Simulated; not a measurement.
# IrLiGa2, r2SCAN: a self-consistent calculation at fixed positions

Program: an electronic-structure code (development build), plane waves with its own PAW datasets. The cell matches entry 1527263 of the Crystallography Open Database, at 1.044 times its volume per atom.

## Input

Lengths are in Å, energies in eV and positions fractional. Keys for the starting density, mixing and convergence are left out.

```yaml
crystal:
  lattice:
    - [0.0, 3.04514, 3.04514]
    - [3.04514, 0.0, 3.04514]
    - [3.04514, 3.04514, 0.0]
  atoms:
    - { symbol: Ir, position: [0.0, 0.0, 0.0] }
    - { symbol: Li, position: [0.5, 0.5, 0.5] }
    - { symbol: Ga, position: [0.25, 0.25, 0.25] }
    - { symbol: Ga, position: [0.75, 0.75, 0.75] }
kpoints:
  mp_grid: { grid: [5, 5, 5], shift: [0.0, 0.0, 0.0] }
magnetization:
  spin_polarized: false
scf:
  occupations: { method: fermi_dirac }
  lower_state_search: "off"
hamiltonian:
  pseudopotentials: { kind: paw }
  xc: r2scan
basis:
  ecutwfc: 500
```

## Result

- Free energy: -19736.4915 eV per cell, -4934.1229 eV per atom (its zero depends on the PAW datasets)
- Energy extrapolated to zero smearing: -19736.4592 eV per cell
- Valence electrons: 46
- k-points at the start of the run: 10
- Spin: not polarised

Electrons near each atom are the smooth valence density's integral over a sphere (radii in Å: Ir 1.40, Li 1.40, Ga 1.40). The spheres may overlap, only waves up to 11 Å⁻¹ are summed, and the values aren't ionic charges.

| Atom | Electrons |
|---|---|
| Ir 1 | 16.21 |
| Li 2 | 3.10 |
| Ga 3 | 12.15 |
| Ga 4 | 12.15 |

Long-wave Fourier components of the smooth valence density, as the integral over the cell of the density times exp(-iG·r), in electrons:

| h k l | d, Å | Re | Im |
|---|---|---|---|
| 0 0 1 | 3.516 | 9.47 | 0.00 |
| 0 1 0 | 3.516 | 9.47 | 0.00 |
| 1 0 0 | 3.516 | 9.47 | 0.00 |
| 1 1 1 | 3.516 | 9.47 | 0.00 |
| 0 1 1 | 3.045 | -6.27 | 0.00 |
| 1 0 1 | 3.045 | -6.27 | 0.00 |
| 1 1 0 | 3.045 | -6.27 | 0.00 |
| 0 1 -1 | 2.153 | 22.6 | 0.00 |
| 1 0 -1 | 2.153 | 22.6 | 0.00 |
| 1 1 2 | 2.153 | 22.6 | 0.00 |
| 1 2 1 | 2.153 | 22.6 | 0.00 |
| 1 -1 0 | 2.153 | 22.6 | 0.00 |
| 2 1 1 | 2.153 | 22.6 | 0.00 |
| 0 1 2 | 1.836 | 3.33 | 0.00 |

This state isn't known to be the ground state.
